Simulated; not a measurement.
# KAuSn3, a composed functional: a self-consistent calculation at fixed positions

Program: an electronic-structure code (development build), plane waves with its own PAW datasets. The cell is a known structure type with other elements put in, at an estimated volume. It was generated, and needn't be a real material.

## Input

Lengths are in Å, energies in eV and positions fractional. Keys for the starting density, mixing and convergence are left out.

```yaml
crystal:
  lattice:
    - [0.0, 4.93983, 0.0]
    - [4.93983, 0.0, 0.0]
    - [2.469915, 2.469915, -5.491352]
  atoms:
    - { symbol: K, position: [0.0, 0.0, 0.0] }
    - { symbol: Au, position: [0.35808, 0.35808, 0.28384] }
    - { symbol: Sn, position: [0.60039, 0.60039, 0.79922] }
    - { symbol: Sn, position: [0.24971, 0.74971, 0.50058] }
    - { symbol: Sn, position: [0.74971, 0.24971, 0.50058] }
kpoints:
  mp_grid: { grid: [2, 2, 2], shift: [0, 0, 0] }
magnetization:
  spin_polarized: false
scf:
  occupations: { method: gaussian, width: 0.0545 }
hamiltonian:
  pseudopotentials: { kind: paw }
  xc: { preset: r2scan0, exx: 0.294 }
basis:
  ecutwfc: 500
```

## Result

The hybrid ran on the mesh above. Its free energy and density were then corrected to a 4×4×4 mesh, by adding the change that an r2SCAN run showed between the two meshes.

- Free energy: -32819.1965 eV per cell, -6563.8393 eV per atom (its zero depends on the PAW datasets)
- Valence electrons: 70
- k-points at the start of the run: 4
- Spin: not polarised

Electrons near each atom are the smooth valence density's integral over a sphere (radii in Å: K 1.40, Au 1.40, Sn 1.40). The spheres may overlap, only waves up to 11 Å⁻¹ are summed, and the values aren't ionic charges.

| Atom | Electrons |
|---|---|
| K 1 | 7.85 |
| Au 2 | 18.02 |
| Sn 3 | 12.30 |
| Sn 4 | 12.24 |
| Sn 5 | 12.24 |

Long-wave Fourier components of the smooth valence density, as its integral over the cell times exp(-iG·r), in electrons:

| h k l | d, Å | Re | Im |
|---|---|---|---|
| 0 0 1 | 5.491 | -15.8 | -4.84 |
| 0 1 0 | 4.505 | -11.6 | -5.55 |
| 0 1 1 | 4.505 | -11.6 | 5.55 |
| 1 0 0 | 4.505 | -11.6 | -5.55 |
| 1 0 1 | 4.505 | -11.6 | 5.55 |
| 1 1 1 | 3.493 | 9.64 | 0.00 |
| 1 -1 0 | 3.493 | 9.64 | 0.00 |
| 1 1 0 | 2.947 | 20.9 | 3.71 |
| 1 1 2 | 2.947 | 20.9 | -3.71 |
| 1 -1 1 | 2.947 | 20.9 | -3.71 |
| 1 -1 -1 | 2.947 | 20.9 | 3.71 |
| 0 1 2 | 2.941 | 17.8 | -2.43 |
| 0 1 -1 | 2.941 | 17.8 | 2.43 |
| 1 0 2 | 2.941 | 17.8 | -2.43 |

This state isn't known to be the ground state.
